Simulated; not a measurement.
# GaTiFe2, LDA with spin-orbit coupling: a self-consistent calculation at fixed positions

Program: an electronic-structure code (development build), plane waves with its own PAW datasets. The cell matches entry 1524873 of the Crystallography Open Database, at 0.975 times its volume per atom.

## Input

Lengths are in Å, energies in eV and positions fractional. Keys for the starting density, mixing and convergence are left out.

```yaml
crystal:
  lattice:
    - [0.0, 2.902333, 2.902333]
    - [2.902333, 0.0, 2.902333]
    - [2.902333, 2.902333, 0.0]
  atoms:
    - { symbol: Ga, position: [0.0, 0.0, 0.0] }
    - { symbol: Ti, position: [0.5, 0.5, 0.5], spin: 1, spin_axis: [0.70711, 0.70711, 0.0] }
    - { symbol: Fe, position: [0.25, 0.25, 0.25], spin: -4, spin_axis: [0.70711, 0.70711, 0.0] }
    - { symbol: Fe, position: [0.75, 0.75, 0.75], spin: 4, spin_axis: [0.70711, 0.70711, 0.0] }
kpoints:
  mp_grid: { grid: [5, 5, 5], shift: [0.0, 0.0, 0.0] }
magnetization:
  noncollinear: true
  spin_orbit: true
scf:
  occupations: { method: gaussian, width: 0.1017 }
hamiltonian:
  pseudopotentials: { kind: paw_fr }
  xc: lda
basis:
  ecutwfc: 420
```

## Result

- Free energy: -14999.6180 eV per cell, -3749.9045 eV per atom (its zero depends on the PAW datasets)
- Energy extrapolated to zero smearing: -14999.6089 eV per cell
- Valence electrons: 57
- k-points at the start of the run: 45
- Spin: spinor wavefunctions
- Total spin moment of the cell: about (-0.7, -0.7, 0.0) μB

Electrons near each atom are the smooth valence density's integral over a sphere (radii in Å: Ga 1.40, Ti 1.40, Fe 1.40). The spheres may overlap, only waves up to 11 Å⁻¹ are summed, and the values aren't ionic charges. The spin moments are the program's own, under a smooth weight round each atom that overlaps its neighbours', so an atom can show some of a neighbour's spin and they needn't add up to the total.

| Atom | Electrons | Spin moment (x, y, z), μB |
|---|---|---|
| Ga 1 | 12.57 | 0.00, 0.00, 0.00 |
| Ti 2 | 11.30 | 0.11, 0.11, 0.00 |
| Fe 3 | 16.02 | -0.38, -0.38, 0.00 |
| Fe 4 | 16.02 | -0.38, -0.38, 0.00 |

Long-wave Fourier components of the smooth valence density, as the integral over the cell of the density times exp(-iG·r), in electrons:

| h k l | d, Å | Re | Im |
|---|---|---|---|
| 0 0 1 | 3.351 | 1.69 | 0.00 |
| 0 1 0 | 3.351 | 1.69 | 0.00 |
| 1 0 0 | 3.351 | 1.69 | 0.00 |
| 1 1 1 | 3.351 | 1.69 | 0.00 |
| 0 1 1 | 2.902 | -6.45 | 0.00 |
| 1 0 1 | 2.902 | -6.45 | 0.00 |
| 1 1 0 | 2.902 | -6.45 | 0.00 |
| 1 2 1 | 2.052 | 29.1 | 0.00 |
| 2 1 1 | 2.052 | 29.1 | 0.00 |
| 0 1 -1 | 2.052 | 29.1 | 0.00 |
| 1 0 -1 | 2.052 | 29.1 | 0.00 |
| 1 1 2 | 2.052 | 29.1 | 0.00 |
| 1 -1 0 | 2.052 | 29.1 | 0.00 |
| 0 1 2 | 1.750 | 2.25 | 0.00 |

This state isn't known to be the ground state.
